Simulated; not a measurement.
# Cl6HfTe4, revPBE: a self-consistent calculation at fixed positions

Program: an electronic-structure code (development build), plane waves with its own PAW datasets. The cell is strained, with displaced atoms. It was generated, and needn't be a real material.

## Input

Lengths are in Å, energies in eV and positions fractional. Keys for the starting density, mixing and convergence are left out.

```yaml
crystal:
  lattice:
    - [6.79745, 0.0001, -0.013436]
    - [0.628503, 6.812248, -0.013647]
    - [1.9366, 2.000396, 7.410308]
  atoms:
    - { symbol: Cl, position: [0.134733, 0.669607, 0.101343] }
    - { symbol: Cl, position: [0.891658, 0.365872, 0.862087] }
    - { symbol: Hf, position: [0.992519, 0.96108, 0.026298] }
    - { symbol: Cl, position: [0.229335, 0.012968, 0.680818] }
    - { symbol: Cl, position: [0.779769, 0.962885, 0.316773] }
    - { symbol: Cl, position: [0.254198, 0.121148, 0.107963] }
    - { symbol: Cl, position: [0.748528, 0.857059, 0.911778] }
    - { symbol: Te, position: [0.525541, 0.404718, 0.299412] }
    - { symbol: Te, position: [0.478794, 0.56598, 0.713023] }
    - { symbol: Te, position: [0.280086, 0.679512, 0.460826] }
    - { symbol: Te, position: [0.70981, 0.343345, 0.562168] }
kpoints:
  mp_grid: { grid: [3, 3, 3], shift: [0.0, 0.5, 0.0] }
magnetization:
  spin_polarized: false
scf:
  occupations: { method: gaussian, width: 0.2747 }
  lower_state_search: "off"
hamiltonian:
  pseudopotentials: { kind: paw }
  xc: revpbe
basis:
  ecutwfc: 420
```

## Result

- Free energy: -50177.1897 eV per cell, -4561.5627 eV per atom (its zero depends on the PAW datasets)
- Energy extrapolated to zero smearing: -50177.1896 eV per cell
- Valence electrons: 132
- k-points at the start of the run: 14
- Spin: not polarised

Electrons near each atom are the smooth valence density's integral over a sphere (radii in Å: Cl 1.28, Hf 1.40, Te 1.40). The spheres may overlap, only waves up to 11 Å⁻¹ are summed, and the values aren't ionic charges.

| Atom | Electrons |
|---|---|
| Cl 1 | 6.45 |
| Cl 2 | 6.19 |
| Hf 3 | 24.19 |
| Cl 4 | 6.19 |
| Cl 5 | 6.27 |
| Cl 6 | 6.25 |
| Cl 7 | 6.30 |
| Te 8 | 14.05 |
| Te 9 | 14.22 |
| Te 10 | 14.03 |
| Te 11 | 14.21 |

Long-wave Fourier components of the smooth valence density, as its integral over the cell times exp(-iG·r), in electrons:

| h k l | d, Å | Re | Im |
|---|---|---|---|
| 0 0 1 | 7.418 | 2.88 | -1.20 |
| 1 0 0 | 6.592 | 0.14 | 0.48 |
| 0 1 0 | 6.580 | -1.93 | 6.56 |
| 0 1 1 | 5.710 | 35.9 | -1.66 |
| 1 0 1 | 5.600 | 34.1 | -2.64 |
| 1 1 1 | 4.816 | 10.5 | 4.93 |
| 1 1 0 | 4.723 | 60.8 | 6.05 |
| 1 -1 0 | 4.594 | 22.8 | -9.43 |
| 1 0 -1 | 4.450 | 41.9 | 4.44 |
| 0 1 -1 | 4.391 | 35.1 | 13.7 |
| 1 -1 -1 | 3.945 | 33.7 | 2.19 |
| 1 -1 1 | 3.867 | 21.9 | -6.06 |
| 0 0 2 | 3.709 | 14.8 | -7.75 |
| 0 1 2 | 3.662 | 17.3 | 3.19 |

This state isn't known to be the ground state.
